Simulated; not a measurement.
# Sn4Ni4Y4, PBE: a self-consistent calculation at fixed positions

Program: an electronic-structure code (development build), plane waves with its own PAW datasets. The cell is strained, with displaced atoms. It was generated, and needn't be a real material.

## Input

Lengths are in Å, energies in eV and positions fractional. Keys for the starting density, mixing and convergence are left out.

```yaml
crystal:
  lattice:
    - [7.276095, -0.02395, -0.038934]
    - [-0.014931, 4.520675, 0.006294]
    - [-0.04188, 0.010859, 7.797785]
  atoms:
    - { symbol: Sn, position: [0.296205, 0.26822, 0.414929] }
    - { symbol: Sn, position: [0.196233, 0.732503, 0.90537] }
    - { symbol: Sn, position: [0.800151, 0.251384, 0.098805] }
    - { symbol: Sn, position: [0.720309, 0.757765, 0.602256] }
    - { symbol: Ni, position: [0.188026, 0.24974, 0.069015] }
    - { symbol: Ni, position: [0.268768, 0.742475, 0.575737] }
    - { symbol: Ni, position: [0.691037, 0.240069, 0.411324] }
    - { symbol: Ni, position: [0.778645, 0.763144, 0.8874] }
    - { symbol: "Y", position: [0.988051, 0.260819, 0.704294] }
    - { symbol: "Y", position: [0.499307, 0.735222, 0.179923] }
    - { symbol: "Y", position: [0.511557, 0.265662, 0.777801] }
    - { symbol: "Y", position: [0.972779, 0.758055, 0.303807] }
kpoints:
  mp_grid: { grid: [3, 4, 3], shift: [0.0, 0.0, 0.0] }
magnetization:
  spin_polarized: false
scf:
  occupations: { method: fermi_dirac }
  lower_state_search: "off"
hamiltonian:
  pseudopotentials: { kind: paw }
  xc: pbe
basis:
  ecutwfc: 420
```

## Result

- Free energy: -62857.2935 eV per cell, -5238.1078 eV per atom (its zero depends on the PAW datasets)
- Energy extrapolated to zero smearing: -62857.1702 eV per cell
- Valence electrons: 172
- k-points at the start of the run: 19
- Spin: not polarised

Electrons near each atom are the smooth valence density's integral over a sphere (radii in Å: Sn 1.40, Ni 1.38, Y 1.40). The spheres may overlap, only waves up to 11 Å⁻¹ are summed, and the values aren't ionic charges.

| Atom | Electrons |
|---|---|
| Sn 1 | 12.40 |
| Sn 2 | 12.45 |
| Sn 3 | 12.43 |
| Sn 4 | 12.60 |
| Ni 5 | 17.48 |
| Ni 6 | 17.53 |
| Ni 7 | 17.54 |
| Ni 8 | 17.71 |
| Y 9 | 8.91 |
| Y 10 | 8.81 |
| Y 11 | 8.86 |
| Y 12 | 8.87 |

Long-wave Fourier components of the smooth valence density, as its integral over the cell times exp(-iG·r), in electrons:

| h k l | d, Å | Re | Im |
|---|---|---|---|
| 0 0 1 | 7.797 | -1.61 | 4.53 |
| 1 0 0 | 7.276 | 3.36 | 3.32 |
| 1 0 -1 | 5.348 | 16.3 | -1.82 |
| 1 0 1 | 5.291 | 14.0 | 1.36 |
| 0 1 0 | 4.521 | -1.99 | -0.09 |
| 0 1 1 | 3.916 | -27.9 | -1.48 |
| 0 1 -1 | 3.906 | 28.0 | -0.32 |
| 0 0 2 | 3.899 | 20.5 | 1.33 |
| 1 -1 0 | 3.851 | 1.30 | 3.55 |
| 1 1 0 | 3.829 | 0.66 | 6.99 |
| 2 0 0 | 3.638 | -56.7 | -8.12 |
| 1 -1 -1 | 3.464 | 17.8 | 4.62 |
| 1 0 -2 | 3.452 | 17.0 | -10.1 |
| 1 -1 1 | 3.442 | 18.9 | 10.4 |

This state isn't known to be the ground state.
